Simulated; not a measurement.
# S2AgLa, BLYP: a self-consistent calculation at fixed positions

Program: an electronic-structure code (development build), plane waves with its own PAW datasets. The cell is a known structure type with other elements put in, at an estimated volume. It was generated, and needn't be a real material.

## Input

Lengths are in Å, energies in eV and positions fractional. Keys for the starting density, mixing and convergence are left out.

```yaml
crystal:
  lattice:
    - [1.988633, 3.44441, 0.0]
    - [-1.988633, 3.44441, 0.0]
    - [0.0, 0.0, 6.496494]
  atoms:
    - { symbol: S, position: [0.3333, 0.3334, 0.776] }
    - { symbol: S, position: [0.6667, 0.6666, 0.2542] }
    - { symbol: Ag, position: [0.3333, 0.3334, 0.4126] }
    - { symbol: La, position: [0.0, 0.0, 0.0] }
kpoints:
  mp_grid: { grid: [5, 5, 3], shift: [0.0, 0.0, 0.5] }
magnetization:
  spin_polarized: false
scf:
  occupations: { method: fermi_dirac, width: 0.1098 }
  lower_state_search: "off"
hamiltonian:
  pseudopotentials: { kind: paw }
  xc: blyp
basis:
  ecutwfc: 420
```

## Result

- Free energy: -15692.8604 eV per cell, -3923.2151 eV per atom (its zero depends on the PAW datasets)
- Energy extrapolated to zero smearing: -15692.8603 eV per cell
- Valence electrons: 42
- k-points at the start of the run: 24
- Spin: not polarised

Electrons near each atom are the smooth valence density's integral over a sphere (radii in Å: S 1.32, Ag 1.40, La 1.40). The spheres may overlap, only waves up to 11 Å⁻¹ are summed, and the values aren't ionic charges.

| Atom | Electrons |
|---|---|
| S 1 | 5.59 |
| S 2 | 5.56 |
| Ag 3 | 18.20 |
| La 4 | 8.36 |

Long-wave Fourier components of the smooth valence density, as its integral over the cell times exp(-iG·r), in electrons:

| h k l | d, Å | Re | Im |
|---|---|---|---|
| 0 0 1 | 6.497 | -5.46 | -8.99 |
| 0 1 0 | 3.444 | -5.26 | -12.0 |
| 1 0 0 | 3.444 | -5.25 | -12.0 |
| 1 1 0 | 3.444 | -5.25 | 12.0 |
| 0 0 2 | 3.248 | 4.73 | 13.0 |
| 0 1 1 | 3.043 | 8.36 | 12.3 |
| 0 1 -1 | 3.043 | 10.4 | 5.62 |
| 1 0 1 | 3.043 | 8.35 | 12.3 |
| 1 0 -1 | 3.043 | 10.4 | 5.63 |
| 1 1 1 | 3.043 | 10.4 | -5.63 |
| 1 1 -1 | 3.043 | 8.35 | -12.3 |
| 0 1 2 | 2.363 | 10.2 | -8.98 |
| 0 1 -2 | 2.363 | -6.76 | 0.77 |
| 1 0 2 | 2.363 | 10.2 | -8.98 |

This state isn't known to be the ground state.
